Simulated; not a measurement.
# Te2Rb4O6, PBE: a self-consistent calculation at fixed positions

Program: an electronic-structure code (development build), plane waves with its own PAW datasets. The cell is disordered. It was generated, and needn't be a real material.

## Input

Lengths are in Å, energies in eV and positions fractional. Keys for the starting density, mixing and convergence are left out.

```yaml
crystal:
  lattice:
    - [5.50665, 0.437468, 0.317831]
    - [-0.542159, 7.354297, -0.584681]
    - [0.03822, 0.984274, 6.71702]
  atoms:
    - { symbol: Te, position: [0.157083, 0.713104, 0.914526] }
    - { symbol: Te, position: [0.834305, 0.651133, 0.644565] }
    - { symbol: Rb, position: [0.238477, 0.036803, 0.521832] }
    - { symbol: Rb, position: [0.644638, 0.90873, 0.021575] }
    - { symbol: O, position: [0.776118, 0.022068, 0.38395] }
    - { symbol: O, position: [0.64135, 0.298666, 0.912682] }
    - { symbol: Rb, position: [0.142608, 0.250846, 0.003733] }
    - { symbol: Rb, position: [0.613911, 0.430881, 0.303685] }
    - { symbol: O, position: [0.115199, 0.771284, 0.271019] }
    - { symbol: O, position: [0.81923, 0.163621, 0.723917] }
    - { symbol: O, position: [0.593415, 0.785918, 0.419645] }
    - { symbol: O, position: [0.958779, 0.363135, 0.580986] }
kpoints:
  mp_grid: { grid: [3, 3, 3], shift: [0.0, 0.0, 0.0] }
magnetization:
  spin_polarized: false
scf:
  occupations: { method: fermi_dirac }
  lower_state_search: "off"
hamiltonian:
  pseudopotentials: { kind: paw }
  xc: pbe
basis:
  ecutwfc: 420
```

## Result

- Free energy: -30421.2712 eV per cell, -2535.1059 eV per atom (its zero depends on the PAW datasets)
- Energy extrapolated to zero smearing: -30421.1815 eV per cell
- Valence electrons: 104
- k-points at the start of the run: 14
- Spin: not polarised

Electrons near each atom are the smooth valence density's integral over a sphere (radii in Å: Te 1.40, Rb 1.40, O 0.95). The spheres may overlap, only waves up to 11 Å⁻¹ are summed, and the values aren't ionic charges.

| Atom | Electrons |
|---|---|
| Te 1 | 14.09 |
| Te 2 | 13.91 |
| Rb 3 | 7.50 |
| Rb 4 | 7.53 |
| O 5 | 5.29 |
| O 6 | 5.34 |
| Rb 7 | 7.49 |
| Rb 8 | 7.48 |
| O 9 | 5.32 |
| O 10 | 5.26 |
| O 11 | 5.37 |
| O 12 | 5.37 |

Long-wave Fourier components of the smooth valence density, as its integral over the cell times exp(-iG·r), in electrons:

| h k l | d, Å | Re | Im |
|---|---|---|---|
| 0 1 0 | 7.381 | 0.60 | 13.1 |
| 0 0 1 | 6.756 | -2.60 | 10.2 |
| 1 0 0 | 5.518 | 14.1 | 13.7 |
| 0 1 1 | 5.155 | -0.78 | -7.71 |
| 0 1 -1 | 4.828 | -1.37 | 5.36 |
| 1 0 1 | 4.438 | -5.69 | -1.35 |
| 1 -1 0 | 4.428 | -9.41 | -7.95 |
| 1 1 0 | 4.412 | 0.52 | 1.16 |
| 1 0 -1 | 4.127 | 2.06 | -27.2 |
| 1 1 1 | 3.872 | 11.6 | 10.5 |
| 1 -1 1 | 3.737 | -4.74 | -3.71 |
| 0 2 0 | 3.691 | -19.8 | -3.21 |
| 1 -1 -1 | 3.670 | -14.7 | 11.6 |
| 1 1 -1 | 3.538 | 8.08 | 20.9 |

This state isn't known to be the ground state.
